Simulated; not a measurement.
# N2Lu2Cr2, a composed functional: a self-consistent calculation at fixed positions

Program: an electronic-structure code (development build), plane waves with its own PAW datasets. The cell is a known structure type with other elements put in, then strained and with its atoms displaced. It was generated, and needn't be a real material.

## Input

Lengths are in Å, energies in eV and positions fractional. Keys for the starting density, mixing and convergence are left out.

```yaml
crystal:
  lattice:
    - [3.233113, -0.142871, 0.035445]
    - [-0.142871, 3.175197, -0.012255]
    - [0.086261, -0.029825, 8.282617]
  atoms:
    - { symbol: "N", position: [0.996501, 0.527034, 0.345132] }
    - { symbol: "N", position: [0.459817, 0.007353, 0.648994] }
    - { symbol: Lu, position: [0.963539, 0.533372, 0.657788] }
    - { symbol: Lu, position: [0.494235, 0.007052, 0.305038] }
    - { symbol: Cr, position: [0.006628, 0.461995, 0.078985], spin: 3.0 }
    - { symbol: Cr, position: [0.532283, 0.018626, 0.889757], spin: -3.0 }
kpoints:
  mp_grid: { grid: [6, 6, 2], shift: [0, 0, 0] }
magnetization:
  spin_polarized: true
scf:
  occupations: { method: fermi_dirac }
hamiltonian:
  pseudopotentials: { kind: paw }
  xc: { preset: r2scan0, exx: 0.292 }
basis:
  ecutwfc: 500
```

## Result

- Free energy: -37012.9022 eV per cell, -6168.8170 eV per atom (its zero depends on the PAW datasets)
- Energy extrapolated to zero smearing: -37012.9019 eV per cell
- Valence electrons: 88
- k-points at the start of the run: 40
- Spin: collinear
- Total spin moment of the cell: about 0.0 μB

Electrons near each atom are the smooth valence density's integral over a sphere (radii in Å: N 1.02, Lu 1.40, Cr 1.40). The spheres may overlap, only waves up to 11 Å⁻¹ are summed, and the values aren't ionic charges. The spin moments are the program's own, from other spheres that don't overlap.

| Atom | Electrons | Spin moment, μB |
|---|---|---|
| N 1 | 5.01 | 0.02 |
| N 2 | 5.08 | -0.04 |
| Lu 3 | 23.26 | -0.03 |
| Lu 4 | 23.22 | 0.02 |
| Cr 5 | 13.26 | 3.23 |
| Cr 6 | 13.40 | -2.98 |

Long-wave Fourier components of the smooth valence density, as its integral over the cell times exp(-iG·r), in electrons:

| h k l | d, Å | Re | Im |
|---|---|---|---|
| 0 0 1 | 8.281 | -4.70 | -0.40 |
| 0 0 2 | 4.141 | -18.1 | -4.07 |
| 1 0 0 | 3.223 | -0.16 | 4.17 |
| 0 1 0 | 3.166 | 0.64 | -0.07 |
| 1 0 1 | 3.025 | -6.66 | 14.0 |
| 1 0 -1 | 2.982 | 2.32 | -14.5 |
| 0 1 -1 | 2.963 | 5.84 | 9.53 |
| 0 1 1 | 2.951 | -1.01 | -18.9 |
| 0 0 3 | 2.760 | 33.3 | 10.4 |
| 1 0 2 | 2.569 | 9.59 | -33.8 |
| 0 1 -2 | 2.522 | -10.6 | -34.9 |
| 1 0 -2 | 2.518 | 7.76 | 32.1 |
| 0 1 2 | 2.508 | -6.38 | 30.4 |
| 1 -1 0 | 2.366 | -48.6 | -5.89 |

This state isn't known to be the ground state. A hybrid can settle in a wrong state on a partly filled d or f shell, so these values are doubtful.
